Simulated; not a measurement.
# Se4Tb2Rb2, PBE: a self-consistent calculation at fixed positions

Program: an electronic-structure code (development build), plane waves with its own PAW datasets. The cell is strained, with displaced atoms. It was generated, and needn't be a real material.

## Input

Lengths are in Å, energies in eV and positions fractional. Keys for the starting density, mixing and convergence are left out.

```yaml
crystal:
  lattice:
    - [6.223615, 3.795788, 0.066513]
    - [-1.926972, 3.540195, -0.137587]
    - [0.116716, -2.589314, 7.899505]
  atoms:
    - { symbol: Se, position: [0.111921, 0.317311, 0.693353] }
    - { symbol: Se, position: [0.612484, 0.848909, 0.708671] }
    - { symbol: Se, position: [0.392802, 0.187663, 0.309305] }
    - { symbol: Se, position: [0.866571, 0.66115, 0.30356] }
    - { symbol: Tb, position: [0.233003, 0.768576, 0.484534] }
    - { symbol: Tb, position: [0.749512, 0.249254, 0.484676] }
    - { symbol: Rb, position: [0.00116, 0.000206, 0.994813] }
    - { symbol: Rb, position: [0.490681, 0.527652, 0.994642] }
kpoints:
  mp_grid: { grid: [3, 5, 3], shift: [0.0, 0.0, 0.0] }
magnetization:
  spin_polarized: false
scf:
  occupations: { method: fermi_dirac }
  lower_state_search: "off"
hamiltonian:
  pseudopotentials: { kind: paw }
  xc: pbe
basis:
  ecutwfc: 420
```

## Result

- Free energy: -48300.2795 eV per cell, -6037.5349 eV per atom (its zero depends on the PAW datasets)
- Energy extrapolated to zero smearing: -48299.4781 eV per cell
- Valence electrons: 120
- k-points at the start of the run: 23
- Spin: not polarised

Electrons near each atom are the smooth valence density's integral over a sphere (radii in Å: Se 1.40, Tb 1.40, Rb 1.40). The spheres may overlap, only waves up to 11 Å⁻¹ are summed, and the values aren't ionic charges.

| Atom | Electrons |
|---|---|
| Se 1 | 15.15 |
| Se 2 | 15.05 |
| Se 3 | 15.16 |
| Se 4 | 15.22 |
| Tb 5 | 16.94 |
| Tb 6 | 16.94 |
| Rb 7 | 7.49 |
| Rb 8 | 7.51 |

Long-wave Fourier components of the smooth valence density, as its integral over the cell times exp(-iG·r), in electrons:

| h k l | d, Å | Re | Im |
|---|---|---|---|
| 0 0 1 | 7.827 | -38.6 | -2.34 |
| 1 0 0 | 7.217 | 0.08 | 1.45 |
| 1 0 -1 | 5.697 | -3.17 | -0.89 |
| 1 0 1 | 4.985 | -0.32 | 0.95 |
| 0 1 -1 | 3.958 | -1.30 | -0.79 |
| 0 0 2 | 3.914 | -2.02 | 7.96 |
| 0 1 0 | 3.831 | 2.06 | -1.37 |
| 1 0 -2 | 3.650 | 4.72 | -0.06 |
| 2 0 0 | 3.608 | -10.4 | -2.37 |
| 1 1 -1 | 3.581 | -16.4 | 1.79 |
| 2 0 -1 | 3.456 | -10.8 | -2.87 |
| 1 1 0 | 3.391 | -9.09 | -0.78 |
| 1 -1 0 | 3.377 | -4.52 | -1.29 |
| 1 -1 1 | 3.369 | -12.8 | 5.37 |

This state isn't known to be the ground state.
